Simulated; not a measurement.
# YbVSe2, PBE: a self-consistent calculation at fixed positions

Program: an electronic-structure code (development build), plane waves with its own PAW datasets. The cell is a known structure type with other elements put in, at an estimated volume. It was generated, and needn't be a real material.

## Input

Lengths are in Å, energies in eV and positions fractional. Keys for the starting density, mixing and convergence are left out.

```yaml
crystal:
  lattice:
    - [1.87520699, 3.24794827, 0.0]
    - [-1.87520699, 3.24794827, 0.0]
    - [0.0, -2.16529819, 6.77841027]
  atoms:
    - { symbol: Yb, position: [0.5, 0.5, 0.5], spin: 1.0 }
    - { symbol: V, position: [0.0, 0.0, 0.0], spin: -2.0 }
    - { symbol: Se, position: [0.2655, 0.2655, 0.7965] }
    - { symbol: Se, position: [0.7345, 0.7345, 0.2035] }
kpoints:
  mp_grid: { grid: [6, 6, 3], shift: [0.5, 0.5, 0.5] }
magnetization:
  spin_polarized: true
scf:
  occupations: { method: fermi_dirac }
hamiltonian:
  pseudopotentials: { kind: paw }
  xc: pbe
basis:
  ecutwfc: 420
```

## Result

- Free energy: -27649.9384 eV per cell, -6912.4846 eV per atom (its zero depends on the PAW datasets)
- Energy extrapolated to zero smearing: -27649.8925 eV per cell
- Valence electrons: 69
- k-points at the start of the run: 33
- Spin: collinear
- Total spin moment of the cell: about -2.7 μB

Electrons near each atom are the smooth valence density's integral over a sphere (radii in Å: Yb 1.40, V 1.40, Se 1.40). The spheres may overlap, only waves up to 11 Å⁻¹ are summed, and the values aren't ionic charges. The spin moments are the program's own, from other spheres that don't overlap.

| Atom | Electrons | Spin moment, μB |
|---|---|---|
| Yb 1 | 22.11 | -0.03 |
| V 2 | 12.18 | -2.22 |
| Se 3 | 15.26 | 0.01 |
| Se 4 | 15.26 | 0.01 |

Long-wave Fourier components of the smooth valence density, as its integral over the cell times exp(-iG·r), in electrons:

| h k l | d, Å | Re | Im |
|---|---|---|---|
| 0 0 1 | 6.778 | -1.65 | 0.00 |
| 0 0 2 | 3.389 | 7.03 | 0.00 |
| 0 1 0 | 3.207 | -10.5 | 0.00 |
| 1 1 -1 | 3.207 | -10.5 | 0.00 |
| 1 0 0 | 3.207 | -10.5 | 0.00 |
| 0 1 -1 | 3.094 | 3.46 | 0.00 |
| 1 1 0 | 3.094 | 3.46 | 0.00 |
| 1 0 -1 | 3.094 | 3.46 | 0.00 |
| 0 1 1 | 2.737 | 42.3 | 0.00 |
| 1 1 -2 | 2.737 | 42.3 | 0.00 |
| 1 0 1 | 2.737 | 42.3 | 0.00 |
| 0 1 -2 | 2.538 | -16.4 | 0.00 |
| 1 0 -2 | 2.538 | -16.4 | 0.00 |
| 1 1 1 | 2.538 | -16.4 | 0.00 |

This state isn't known to be the ground state.
